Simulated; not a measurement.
# CoCl2, a composed functional: a self-consistent calculation at fixed positions

Program: an electronic-structure code (development build), plane waves with its own PAW datasets. The cell matches entry 1011293 of the Crystallography Open Database, at 1.030 times its volume per atom.

## Input

Lengths are in Å, energies in eV and positions fractional. Keys for the starting density, mixing and convergence are left out.

```yaml
crystal:
  lattice:
    - [6.22169669, 0.0, 0.0]
    - [5.19237959, 3.42763977, 0.0]
    - [5.19237959, 1.55927233, 3.05244924]
  atoms:
    - { symbol: Co, position: [0.0, 0.0, 0.0], spin: 3.0 }
    - { symbol: Cl, position: [0.25, 0.25, 0.25], spin: 0.0 }
    - { symbol: Cl, position: [0.75, 0.75, 0.75], spin: 0.0 }
kpoints:
  mp_grid: { grid: [4, 4, 4], shift: [0, 0, 0] }
magnetization:
  spin_polarized: true
scf:
  occupations: { method: fermi_dirac, width: 0.05 }
hamiltonian:
  pseudopotentials: { kind: paw }
  xc: { preset: r2scan0, exx: 0.103 }
basis:
  ecutwfc: 500
```

## Result

The hybrid ran on the mesh above. Its free energy and density were then corrected to a 6×6×6 mesh, by adding the change that an r2SCAN run showed between the two meshes.

- Free energy: -7300.7858 eV per cell, -2433.5953 eV per atom (its zero depends on the PAW datasets)
- Valence electrons: 31
- k-points at the start of the run: 13
- Spin: collinear
- Total spin moment of the cell: about 3.0 μB

Electrons near each atom are the smooth valence density's integral over a sphere (radii in Å: Co 1.39, Cl 1.28). The spheres may overlap, only waves up to 11 Å⁻¹ are summed, and the values aren't ionic charges. The spin moments are the program's own, from other spheres that don't overlap.

| Atom | Electrons | Spin moment, μB |
|---|---|---|
| Co 1 | 15.84 | 2.71 |
| Cl 2 | 6.24 | 0.11 |
| Cl 3 | 6.24 | 0.11 |

Long-wave Fourier components of the smooth valence density, as its integral over the cell times exp(-iG·r), in electrons:

| h k l | d, Å | Re | Im |
|---|---|---|---|
| 1 1 1 | 5.869 | 15.3 | 0.00 |
| 0 0 1 | 3.052 | 12.4 | 0.00 |
| 0 1 0 | 3.052 | 12.4 | 0.00 |
| 1 0 0 | 3.052 | 12.4 | 0.00 |
| 2 2 2 | 2.934 | 5.53 | 0.00 |
| 1 1 0 | 2.924 | 5.48 | 0.00 |
| 0 1 1 | 2.924 | 5.48 | 0.00 |
| 1 0 1 | 2.924 | 5.48 | 0.00 |
| 1 1 2 | 2.534 | 16.6 | 0.00 |
| 2 1 1 | 2.534 | 16.6 | 0.00 |
| 1 2 1 | 2.534 | 16.6 | 0.00 |
| 1 2 2 | 2.326 | 10.7 | 0.00 |
| 2 2 1 | 2.326 | 10.7 | 0.00 |
| 2 1 2 | 2.326 | 10.7 | 0.00 |

This state isn't known to be the ground state.
